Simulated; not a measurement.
# O2, a composed functional: a self-consistent calculation at fixed positions

Program: an electronic-structure code (development build), plane waves with its own PAW datasets. The cell matches entry 2106877 of the Crystallography Open Database, at 0.991 times its volume per atom.

## Input

Lengths are in Å, energies in eV and positions fractional. Keys for the starting density, mixing and convergence are left out.

```yaml
crystal:
  lattice:
    - [0.0, 1.47378021, 3.3345106]
    - [2.10103527, 0.0, 3.3345106]
    - [2.10103527, 1.47378021, 0.0]
  atoms:
    - { symbol: O, position: [0.0871, 0.0871, 0.9129] }
    - { symbol: O, position: [0.9129, 0.9129, 0.0871] }
kpoints:
  mp_grid: { grid: [5, 5, 5], shift: [0, 0, 0] }
magnetization:
  spin_polarized: false
scf:
  occupations: { method: fermi_dirac }
hamiltonian:
  pseudopotentials: { kind: paw }
  xc: { preset: r2scan0, exx: 0.278 }
basis:
  ecutwfc: 500
```

## Result

The hybrid ran on the mesh above. Its free energy and density were then corrected to a 8×8×8 mesh, by adding the change that an r2SCAN run showed between the two meshes.

- Free energy: -1129.2092 eV per cell, -564.6046 eV per atom (its zero depends on the PAW datasets)
- Valence electrons: 12
- k-points at the start of the run: 27
- Spin: not polarised

Electrons near each atom are the smooth valence density's integral over a sphere (radii in Å: O 0.95). The spheres may overlap, only waves up to 11 Å⁻¹ are summed, and the values aren't ionic charges.

| Atom | Electrons |
|---|---|
| O 1 | 6.07 |
| O 2 | 6.07 |

Long-wave Fourier components of the smooth valence density, as its integral over the cell times exp(-iG·r), in electrons:

| h k l | d, Å | Re | Im |
|---|---|---|---|
| 1 1 0 | 3.334 | 3.93 | 0.00 |
| 0 0 1 | 2.269 | 5.64 | 0.00 |
| 0 1 0 | 2.269 | 5.64 | 0.00 |
| 1 0 0 | 2.269 | 5.64 | 0.00 |
| 1 1 1 | 2.269 | 5.64 | 0.00 |
| 0 1 1 | 2.101 | 6.20 | 0.00 |
| 1 0 -1 | 1.778 | 2.19 | 0.00 |
| 1 2 1 | 1.778 | 2.19 | 0.00 |
| 2 2 0 | 1.667 | -2.85 | 0.00 |
| 1 1 -1 | 1.635 | -0.41 | 0.00 |
| 1 2 0 | 1.635 | -0.41 | 0.00 |
| 2 1 0 | 1.635 | -0.41 | 0.00 |
| 2 2 1 | 1.635 | -0.41 | 0.00 |
| 1 0 1 | 1.474 | 3.23 | 0.00 |

A later search on this cell and these settings reached a state 91 meV per atom lower, so the state above isn't the ground state.
